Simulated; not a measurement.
# Ti2I6, PBEsol with spin-orbit coupling: a self-consistent calculation at fixed positions

Program: an electronic-structure code (development build), plane waves with its own PAW datasets. The cell is a known structure type with other elements put in, then strained and with its atoms displaced. It was generated, and needn't be a real material.

## Input

Lengths are in Å, energies in eV and positions fractional. Keys for the starting density, mixing and convergence are left out.

```yaml
crystal:
  lattice:
    - [3.661574, 6.377892, -0.011799]
    - [-3.643004, 6.36717, -0.022174]
    - [0.003343, -4.266376, 6.741496]
  atoms:
    - { symbol: Ti, position: [0.161627, 0.124928, 0.477929] }
    - { symbol: Ti, position: [0.823066, 0.840657, 0.52249] }
    - { symbol: I, position: [0.426574, 0.085233, 0.248439] }
    - { symbol: I, position: [0.768316, 0.431619, 0.235703] }
    - { symbol: I, position: [0.104193, 0.716143, 0.261514] }
    - { symbol: I, position: [0.588613, 0.911227, 0.782717] }
    - { symbol: I, position: [0.275211, 0.582402, 0.756905] }
    - { symbol: I, position: [0.932313, 0.258312, 0.755808] }
kpoints:
  mp_grid: { grid: [3, 3, 3], shift: [0.0, 0.5, 0.5] }
magnetization:
  noncollinear: true
  spin_orbit: true
scf:
  occupations: { method: fermi_dirac }
hamiltonian:
  pseudopotentials: { kind: paw_fr }
  xc: pbesol
basis:
  ecutwfc: 420
```

## Result

- Free energy: -49563.6087 eV per cell, -6195.4511 eV per atom (its zero depends on the PAW datasets)
- Energy extrapolated to zero smearing: -49563.4088 eV per cell
- Valence electrons: 126
- k-points at the start of the run: 14
- Spin: spinor wavefunctions, with every site's spin moment under 0.01 μB

Electrons near each atom are the smooth valence density's integral over a sphere (radii in Å: Ti 1.40, I 1.40). The spheres may overlap, only waves up to 11 Å⁻¹ are summed, and the values aren't ionic charges.

| Atom | Electrons |
|---|---|
| Ti 1 | 10.39 |
| Ti 2 | 10.38 |
| I 3 | 15.03 |
| I 4 | 15.04 |
| I 5 | 15.04 |
| I 6 | 15.02 |
| I 7 | 15.02 |
| I 8 | 15.04 |

Long-wave Fourier components of the smooth valence density, as its integral over the cell times exp(-iG·r), in electrons:

| h k l | d, Å | Re | Im |
|---|---|---|---|
| 0 0 1 | 6.730 | -16.1 | -0.16 |
| 1 1 -1 | 6.086 | 4.87 | -4.63 |
| 1 0 0 | 6.053 | 8.62 | -1.14 |
| 0 1 0 | 6.031 | 7.76 | 2.54 |
| 1 1 0 | 5.376 | -11.0 | -2.89 |
| 0 1 -1 | 5.375 | -9.32 | -3.68 |
| 1 0 -1 | 5.373 | -9.81 | 3.82 |
| 1 1 -2 | 3.967 | -4.18 | 3.44 |
| 1 0 1 | 3.950 | -12.7 | 0.97 |
| 0 1 1 | 3.937 | -10.9 | 0.44 |
| 2 1 -1 | 3.677 | -16.0 | 7.97 |
| 1 2 -1 | 3.668 | -19.4 | 6.21 |
| 1 -1 0 | 3.652 | -19.9 | 3.44 |
| 0 1 -2 | 3.412 | 14.8 | -3.85 |

A later search on this cell and these settings reached a lower state, so the state above isn't the ground state.
